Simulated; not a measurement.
# Cs2O4Cu6, PBE +U: a self-consistent calculation at fixed positions

Program: an electronic-structure code (development build), plane waves with its own PAW datasets. The cell matches entry 1534985 of the Crystallography Open Database, at 0.979 times its volume per atom.

## Input

Lengths are in Å, energies in eV and positions fractional. Keys for the starting density, mixing and convergence are left out.

```yaml
crystal:
  lattice:
    - [2.60667961, 4.51489817, 0.0]
    - [7.82003882, -4.51489817, 0.0]
    - [0.0, 0.0, 5.4040192]
  atoms:
    - { symbol: Cs, position: [0.0, 0.0, 0.5] }
    - { symbol: Cs, position: [0.5, 0.5, 0.5] }
    - { symbol: O, position: [0.0, 0.3333, 0.19] }
    - { symbol: O, position: [0.5, 0.8333, 0.19] }
    - { symbol: O, position: [0.0, 0.6667, 0.81] }
    - { symbol: O, position: [0.5, 0.1667, 0.81] }
    - { symbol: Cu, position: [0.0, 0.5, 0.0] }
    - { symbol: Cu, position: [0.5, 0.0, 0.0] }
    - { symbol: Cu, position: [0.25, 0.25, 0.0] }
    - { symbol: Cu, position: [0.75, 0.75, 0.0] }
    - { symbol: Cu, position: [0.25, 0.75, 0.0] }
    - { symbol: Cu, position: [0.75, 0.25, 0.0] }
kpoints:
  mp_grid: { grid: [4, 2, 4], shift: [0.0, 0.0, 0.5] }
magnetization:
  spin_polarized: true
scf:
  occupations: { method: gaussian, width: 0.0208 }
hamiltonian:
  pseudopotentials: { kind: paw }
  xc: pbe
  hubbard:
    projectors: all-electron-ortho-atomic
    sites: [{ species: Cu, l: d, u_eff: 2.34 }]
basis:
  ecutwfc: 420
```

## Result

- Free energy: -53359.1016 eV per cell, -4446.5918 eV per atom (its zero depends on the PAW datasets)
- Energy extrapolated to zero smearing: -53359.1016 eV per cell
- Valence electrons: 156
- k-points at the start of the run: 12
- Spin: collinear, with every site's spin moment under 0.01 μB

Electrons near each atom are the smooth valence density's integral over a sphere (radii in Å: Cs 1.40, O 0.95, Cu 1.40). The spheres may overlap, only waves up to 11 Å⁻¹ are summed, and the values aren't ionic charges.

| Atom | Electrons |
|---|---|
| Cs 1 | 6.67 |
| Cs 2 | 6.67 |
| O 3 | 5.71 |
| O 4 | 5.71 |
| O 5 | 5.71 |
| O 6 | 5.71 |
| Cu 7 | 19.27 |
| Cu 8 | 19.27 |
| Cu 9 | 19.27 |
| Cu 10 | 19.27 |
| Cu 11 | 19.27 |
| Cu 12 | 19.27 |

Long-wave Fourier components of the smooth valence density, as its integral over the cell times exp(-iG·r), in electrons:

| h k l | d, Å | Re | Im |
|---|---|---|---|
| 0 0 1 | 5.404 | 99.6 | 0.00 |
| 0 2 0 | 4.515 | -33.4 | 0.00 |
| 1 1 0 | 4.515 | -33.4 | 0.00 |
| 1 -1 0 | 4.515 | -33.4 | 0.00 |
| 0 2 1 | 3.465 | -26.4 | 0.00 |
| 0 2 -1 | 3.465 | -57.6 | 0.00 |
| 1 1 1 | 3.465 | -57.6 | 0.00 |
| 1 1 -1 | 3.465 | -26.4 | 0.00 |
| 1 -1 1 | 3.465 | -26.4 | 0.00 |
| 1 -1 -1 | 3.465 | -57.6 | 0.00 |
| 0 0 2 | 2.702 | 75.5 | 0.00 |
| 1 3 0 | 2.607 | -6.96 | 0.00 |
| 1 -3 0 | 2.607 | -6.96 | 0.00 |
| 2 0 0 | 2.607 | -6.96 | 0.00 |

This state isn't known to be the ground state.
